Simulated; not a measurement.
# Er2Sb2Ti2, a composed functional: a self-consistent calculation at fixed positions

Program: an electronic-structure code (development build), plane waves with its own PAW datasets. The cell is a known structure type with other elements put in, at an estimated volume. It was generated, and needn't be a real material.

## Input

Lengths are in Å, energies in eV and positions fractional. Keys for the starting density, mixing and convergence are left out.

```yaml
crystal:
  lattice:
    - [4.241389, 0.0, 0.0]
    - [0.0, 4.241389, 0.0]
    - [0.0, 0.0, 7.973938]
  atoms:
    - { symbol: Er, position: [0.25, 0.25, 0.657] }
    - { symbol: Er, position: [0.75, 0.75, 0.343] }
    - { symbol: Sb, position: [0.25, 0.25, 0.254] }
    - { symbol: Sb, position: [0.75, 0.75, 0.746] }
    - { symbol: Ti, position: [0.75, 0.25, 0.0] }
    - { symbol: Ti, position: [0.25, 0.75, 0.0] }
kpoints:
  mp_grid: { grid: [4, 4, 3], shift: [0.0, 0.0, 0.0] }
magnetization:
  spin_polarized: false
scf:
  occupations: { method: gaussian, width: 0.0651 }
  lower_state_search: "off"
hamiltonian:
  pseudopotentials: { kind: paw }
  xc: { exchange: { rpbe: 0.19, pbe: 0.81 }, correlation: pbe }
basis:
  ecutwfc: 420
```

## Result

- Free energy: -42153.4199 eV per cell, -7025.5700 eV per atom (its zero depends on the PAW datasets)
- Energy extrapolated to zero smearing: -42153.3358 eV per cell
- Valence electrons: 98
- k-points at the start of the run: 12
- Spin: not polarised

Electrons near each atom are the smooth valence density's integral over a sphere (radii in Å: Er 1.40, Sb 1.40, Ti 1.40). The spheres may overlap, only waves up to 11 Å⁻¹ are summed, and the values aren't ionic charges.

| Atom | Electrons |
|---|---|
| Er 1 | 20.04 |
| Er 2 | 20.04 |
| Sb 3 | 13.35 |
| Sb 4 | 13.35 |
| Ti 5 | 10.74 |
| Ti 6 | 10.74 |

Long-wave Fourier components of the smooth valence density, as its integral over the cell times exp(-iG·r), in electrons:

| h k l | d, Å | Re | Im |
|---|---|---|---|
| 0 0 1 | 7.974 | -1.11 | 0.00 |
| 0 0 2 | 3.987 | -17.4 | 0.00 |
| 0 1 1 | 3.745 | 6.59 | 0.00 |
| 0 1 -1 | 3.745 | -6.59 | 0.00 |
| 1 0 1 | 3.745 | 6.59 | 0.00 |
| 1 0 -1 | 3.745 | -6.59 | 0.00 |
| 1 1 0 | 2.999 | -32.5 | 0.00 |
| 1 -1 0 | 2.999 | 32.5 | 0.00 |
| 0 1 2 | 2.905 | -25.2 | 0.00 |
| 0 1 -2 | 2.905 | 25.2 | 0.00 |
| 1 0 2 | 2.905 | -25.2 | 0.00 |
| 1 0 -2 | 2.905 | 25.2 | 0.00 |
| 1 1 1 | 2.807 | 29.5 | 0.00 |
| 1 1 -1 | 2.807 | 29.5 | 0.00 |

This state isn't known to be the ground state.
